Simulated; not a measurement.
# Tb2N2, r2SCAN: a self-consistent calculation at fixed positions

Program: an electronic-structure code (development build), plane waves with its own PAW datasets. The cell is a known structure type with other elements put in, at an estimated volume. It was generated, and needn't be a real material.

## Input

Lengths are in Å, energies in eV and positions fractional. Keys for the starting density, mixing and convergence are left out.

```yaml
crystal:
  lattice:
    - [4.95499308, 2.47749654, 2.47749654]
    - [2.47749654, 4.95499308, 2.47749654]
    - [2.47749654, 2.47749654, 4.95499308]
  atoms:
    - { symbol: Tb, position: [0.0, 0.0, 0.0], spin: 6.0 }
    - { symbol: Tb, position: [0.5, 0.5, 0.5], spin: 6.0 }
    - { symbol: "N", position: [0.25, 0.25, 0.25] }
    - { symbol: "N", position: [0.75, 0.75, 0.75] }
kpoints:
  mp_grid: { grid: [6, 6, 6], shift: [0.0, 0.0, 0.0] }
magnetization:
  spin_polarized: true
scf:
  occupations: { method: fermi_dirac, width: 0.0823 }
hamiltonian:
  pseudopotentials: { kind: paw }
  xc: r2scan
basis:
  ecutwfc: 500
```

## Result

- Free energy: -20691.1750 eV per cell, -5172.7938 eV per atom (its zero depends on the PAW datasets)
- Energy extrapolated to zero smearing: -20691.1570 eV per cell
- Valence electrons: 48
- k-points at the start of the run: 32
- Spin: collinear
- Total spin moment of the cell: about 12.2 μB

Electrons near each atom are the smooth valence density's integral over a sphere (radii in Å: Tb 1.40, N 1.02). The spheres may overlap, only waves up to 11 Å⁻¹ are summed, and the values aren't ionic charges. The spin moments are the program's own, from other spheres that don't overlap.

| Atom | Electrons | Spin moment, μB |
|---|---|---|
| Tb 1 | 16.81 | 6.00 |
| Tb 2 | 16.81 | 6.00 |
| N 3 | 4.85 | -0.05 |
| N 4 | 4.85 | -0.05 |

Long-wave Fourier components of the smooth valence density, as its integral over the cell times exp(-iG·r), in electrons:

| h k l | d, Å | Re | Im |
|---|---|---|---|
| 1 1 0 | 2.861 | 15.4 | 0.00 |
| 0 1 1 | 2.861 | 15.4 | 0.00 |
| 1 0 1 | 2.861 | 15.4 | 0.00 |
| 2 2 2 | 2.861 | 15.4 | 0.00 |
| 2 1 1 | 2.478 | 25.3 | 0.00 |
| 1 1 2 | 2.478 | 25.3 | 0.00 |
| 1 2 1 | 2.478 | 25.3 | 0.00 |
| 1 0 -1 | 1.752 | 15.4 | 0.00 |
| 3 3 2 | 1.752 | 15.4 | 0.00 |
| 2 3 3 | 1.752 | 15.4 | 0.00 |
| 3 2 3 | 1.752 | 15.4 | 0.00 |
| 0 1 -1 | 1.752 | 15.4 | 0.00 |
| 1 -1 0 | 1.752 | 15.4 | 0.00 |
| 3 1 2 | 1.494 | 7.24 | 0.00 |

This state isn't known to be the ground state. An open f shell has many self-consistent states, and a run often ends in a higher one.
